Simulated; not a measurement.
# H8Pt2Na3, PBE: a self-consistent calculation at fixed positions

Program: an electronic-structure code (development build), plane waves with its own PAW datasets. The cell is a crystal's, with a point defect. It was generated, and needn't be a real material.

## Input

Lengths are in Å, energies in eV and positions fractional. Keys for the starting density, mixing and convergence are left out.

```yaml
crystal:
  lattice:
    - [-5.141498, -0.106722, 6.581571]
    - [2.563388, -2.59708, 3.326435]
    - [2.582606, 2.528794, 3.25862]
  atoms:
    - { symbol: H, position: [0.396144, 0.396026, 0.819523] }
    - { symbol: H, position: [0.891648, 0.884822, 0.320253] }
    - { symbol: H, position: [0.107049, 0.669744, 0.10994] }
    - { symbol: H, position: [0.6081, 0.174722, 0.608604] }
    - { symbol: H, position: [0.107536, 0.104409, 0.684042] }
    - { symbol: H, position: [0.608457, 0.603915, 0.18472] }
    - { symbol: H, position: [0.39687, 0.818832, 0.395737] }
    - { symbol: H, position: [0.891073, 0.31831, 0.897449] }
    - { symbol: Pt, position: [0.004589, 0.008895, 0.993674] }
    - { symbol: Pt, position: [0.496412, 0.49333, 0.501901] }
    - { symbol: Na, position: [0.124306, 0.618824, 0.624203] }
    - { symbol: Na, position: [0.624918, 0.127356, 0.1157] }
    - { symbol: Na, position: [0.377577, 0.86643, 0.88089] }
kpoints:
  mp_grid: { grid: [3, 4, 4], shift: [0.0, 0.0, 0.5] }
magnetization:
  spin_polarized: false
scf:
  occupations: { method: fermi_dirac }
  lower_state_search: "off"
hamiltonian:
  pseudopotentials: { kind: paw }
  xc: pbe
basis:
  ecutwfc: 420
```

## Result

- Free energy: -29632.8562 eV per cell, -2279.4505 eV per atom (its zero depends on the PAW datasets)
- Energy extrapolated to zero smearing: -29632.7402 eV per cell
- Valence electrons: 71
- k-points at the start of the run: 24
- Spin: not polarised

Electrons near each atom are the smooth valence density's integral over a sphere (radii in Å: H 0.66, Pt 1.40, Na 1.40). The spheres may overlap, only waves up to 11 Å⁻¹ are summed, and the values aren't ionic charges.

| Atom | Electrons |
|---|---|
| H 1 | 0.80 |
| H 2 | 0.71 |
| H 3 | 0.72 |
| H 4 | 0.76 |
| H 5 | 0.80 |
| H 6 | 0.76 |
| H 7 | 0.78 |
| H 8 | 0.77 |
| Pt 9 | 17.56 |
| Pt 10 | 17.67 |
| Na 11 | 8.29 |
| Na 12 | 8.28 |
| Na 13 | 8.32 |

Long-wave Fourier components of the smooth valence density, as its integral over the cell times exp(-iG·r), in electrons:

| h k l | d, Å | Re | Im |
|---|---|---|---|
| 1 0 0 | 8.102 | -6.06 | -6.62 |
| 0 1 0 | 4.352 | 4.60 | 3.95 |
| 0 0 1 | 4.312 | 5.69 | 6.07 |
| 1 1 0 | 4.096 | 28.6 | 7.10 |
| 0 1 1 | 4.054 | 29.0 | -7.09 |
| 2 0 0 | 4.051 | 28.8 | -7.50 |
| 1 1 1 | 4.037 | 5.20 | -6.44 |
| 1 0 1 | 3.992 | 27.5 | 7.52 |
| 1 0 -1 | 3.644 | 4.03 | -0.14 |
| 1 -1 0 | 3.617 | 3.94 | 0.75 |
| 1 -1 -1 | 3.319 | -4.74 | 4.92 |
| 2 1 1 | 3.291 | 8.77 | -0.56 |
| 2 1 0 | 3.213 | -5.34 | 2.65 |
| 2 0 1 | 3.129 | -4.22 | 4.27 |

This state isn't known to be the ground state.
